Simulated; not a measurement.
# Mn2W2O8, PBE +U: a self-consistent calculation at fixed positions

Program: an electronic-structure code (development build), plane waves with its own PAW datasets. The cell is a known structure type with other elements put in, at an estimated volume. It was generated, and needn't be a real material.

## Input

Lengths are in Å, energies in eV and positions fractional. Keys for the starting density, mixing and convergence are left out.

```yaml
crystal:
  lattice:
    - [4.68531274, 0.0, 0.0]
    - [0.0, 5.71236889, 0.0]
    - [-0.05428537, 0.0, 4.92006625]
  atoms:
    - { symbol: Mn, position: [0.5, 0.6833, 0.25], spin: 4.5 }
    - { symbol: Mn, position: [0.5, 0.3167, 0.75], spin: -4.5 }
    - { symbol: W, position: [0.0, 0.1823, 0.25], spin: 1.0 }
    - { symbol: W, position: [0.0, 0.8177, 0.75], spin: -1.0 }
    - { symbol: O, position: [0.2547, 0.3772, 0.4005] }
    - { symbol: O, position: [0.7453, 0.3772, 0.0995] }
    - { symbol: O, position: [0.7453, 0.6228, 0.5995] }
    - { symbol: O, position: [0.2547, 0.6228, 0.9005] }
    - { symbol: O, position: [0.2171, 0.8955, 0.436] }
    - { symbol: O, position: [0.7829, 0.8955, 0.064] }
    - { symbol: O, position: [0.7829, 0.1045, 0.564] }
    - { symbol: O, position: [0.2171, 0.1045, 0.936] }
kpoints:
  mp_grid: { grid: [4, 3, 4], shift: [0.5, 0.0, 0.5] }
magnetization:
  spin_polarized: true
scf:
  occupations: { method: fermi_dirac }
hamiltonian:
  pseudopotentials: { kind: paw }
  xc: pbe
  hubbard:
    projectors: all-electron-ortho-atomic
    sites: [{ species: Mn, l: d, u_eff: 6.38 }]
basis:
  ecutwfc: 420
```

## Result

- Free energy: -33107.9386 eV per cell, -2758.9949 eV per atom (its zero depends on the PAW datasets)
- Energy extrapolated to zero smearing: -33107.9386 eV per cell
- Valence electrons: 106
- k-points at the start of the run: 16
- Spin: collinear
- Total spin moment of the cell: about 0.0 μB

Electrons near each atom are the smooth valence density's integral over a sphere (radii in Å: Mn 1.40, W 1.40, O 0.95). The spheres may overlap, only waves up to 11 Å⁻¹ are summed, and the values aren't ionic charges. The spin moments are the program's own, from other spheres that don't overlap.

| Atom | Electrons | Spin moment, μB |
|---|---|---|
| Mn 1 | 14.38 | 4.08 |
| Mn 2 | 14.38 | -4.08 |
| W 3 | 13.68 | -0.02 |
| W 4 | 13.68 | 0.02 |
| O 5 | 5.83 | 0.00 |
| O 6 | 5.83 | 0.00 |
| O 7 | 5.83 | 0.00 |
| O 8 | 5.83 | 0.00 |
| O 9 | 5.82 | 0.00 |
| O 10 | 5.82 | 0.00 |
| O 11 | 5.82 | 0.00 |
| O 12 | 5.82 | 0.00 |

Long-wave Fourier components of the smooth valence density, as its integral over the cell times exp(-iG·r), in electrons:

| h k l | d, Å | Re | Im |
|---|---|---|---|
| 0 1 0 | 5.712 | 0.23 | 0.00 |
| 1 0 0 | 4.685 | -0.84 | 0.00 |
| 0 1 1 | 3.728 | 1.70 | 0.00 |
| 0 1 -1 | 3.728 | -1.70 | 0.00 |
| 1 1 0 | 3.623 | 19.8 | 0.00 |
| 1 -1 0 | 3.623 | 19.8 | 0.00 |
| 1 1 -1 | 2.929 | 30.3 | 0.00 |
| 1 -1 -1 | 2.929 | -30.3 | 0.00 |
| 1 1 1 | 2.905 | -29.6 | 0.00 |
| 1 -1 1 | 2.905 | 29.6 | 0.00 |
| 0 2 0 | 2.856 | -17.5 | 0.00 |
| 0 2 1 | 2.470 | -7.05 | 0.00 |
| 0 2 -1 | 2.470 | 7.05 | 0.00 |
| 0 0 2 | 2.460 | -13.7 | 0.00 |

This state isn't known to be the ground state.
